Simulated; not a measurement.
# RbF6Bi, r2SCAN: a self-consistent calculation at fixed positions

Program: an electronic-structure code (development build), plane waves with its own PAW datasets. The cell is a known structure type with other elements put in, then strained and with its atoms displaced. It was generated, and needn't be a real material.

## Input

Lengths are in Å, energies in eV and positions fractional. Keys for the starting density, mixing and convergence are left out.

```yaml
crystal:
  lattice:
    - [4.143427, 2.294709, 2.795629]
    - [-4.12261, 2.281866, 2.776362]
    - [-0.000715, -4.607399, 2.811572]
  atoms:
    - { symbol: Rb, position: [0.500807, 0.503139, 0.455688] }
    - { symbol: F, position: [0.723778, 0.761553, 0.089639] }
    - { symbol: F, position: [0.10663, 0.702706, 0.812744] }
    - { symbol: F, position: [0.78473, 0.113702, 0.707883] }
    - { symbol: F, position: [0.291053, 0.194125, 0.877656] }
    - { symbol: F, position: [0.890931, 0.263736, 0.176998] }
    - { symbol: F, position: [0.213485, 0.874527, 0.274928] }
    - { symbol: Bi, position: [0.003661, 0.985373, 0.014449] }
kpoints:
  mp_grid: { grid: [4, 4, 4], shift: [0.0, 0.0, 0.0] }
magnetization:
  spin_polarized: false
scf:
  occupations: { method: tetrahedron }
  lower_state_search: "off"
hamiltonian:
  pseudopotentials: { kind: paw }
  xc: r2scan
basis:
  ecutwfc: 500
```

## Result

- Free energy: -20548.3339 eV per cell, -2568.5417 eV per atom (its zero depends on the PAW datasets)
- Valence electrons: 66
- k-points at the start of the run: 36
- Spin: not polarised

Electrons near each atom are the smooth valence density's integral over a sphere (radii in Å: Rb 1.40, F 0.96, Bi 1.40). The spheres may overlap, only waves up to 11 Å⁻¹ are summed, and the values aren't ionic charges.

| Atom | Electrons |
|---|---|
| Rb 1 | 7.43 |
| F 2 | 6.76 |
| F 3 | 6.72 |
| F 4 | 6.66 |
| F 5 | 6.69 |
| F 6 | 6.76 |
| F 7 | 6.76 |
| Bi 8 | 13.44 |

Long-wave Fourier components of the smooth valence density, as its integral over the cell times exp(-iG·r), in electrons:

| h k l | d, Å | Re | Im |
|---|---|---|---|
| 1 0 0 | 5.419 | 15.2 | 0.01 |
| 0 1 0 | 5.388 | 14.6 | 1.62 |
| 0 0 1 | 5.345 | 17.9 | -1.62 |
| 1 -1 0 | 4.133 | 10.9 | -2.01 |
| 1 0 -1 | 4.023 | 13.8 | -0.04 |
| 0 1 -1 | 4.012 | 9.28 | 0.79 |
| 1 0 1 | 3.619 | 17.9 | 0.38 |
| 0 1 1 | 3.609 | 17.6 | 2.53 |
| 1 1 0 | 3.570 | 17.5 | 0.46 |
| 1 -1 1 | 3.270 | 9.40 | -4.41 |
| 1 -1 -1 | 3.269 | 9.53 | -0.08 |
| 1 1 -1 | 3.180 | 10.3 | 3.58 |
| 1 1 1 | 2.794 | -18.5 | -4.37 |
| 2 0 0 | 2.709 | -5.91 | 0.45 |

This state isn't known to be the ground state.
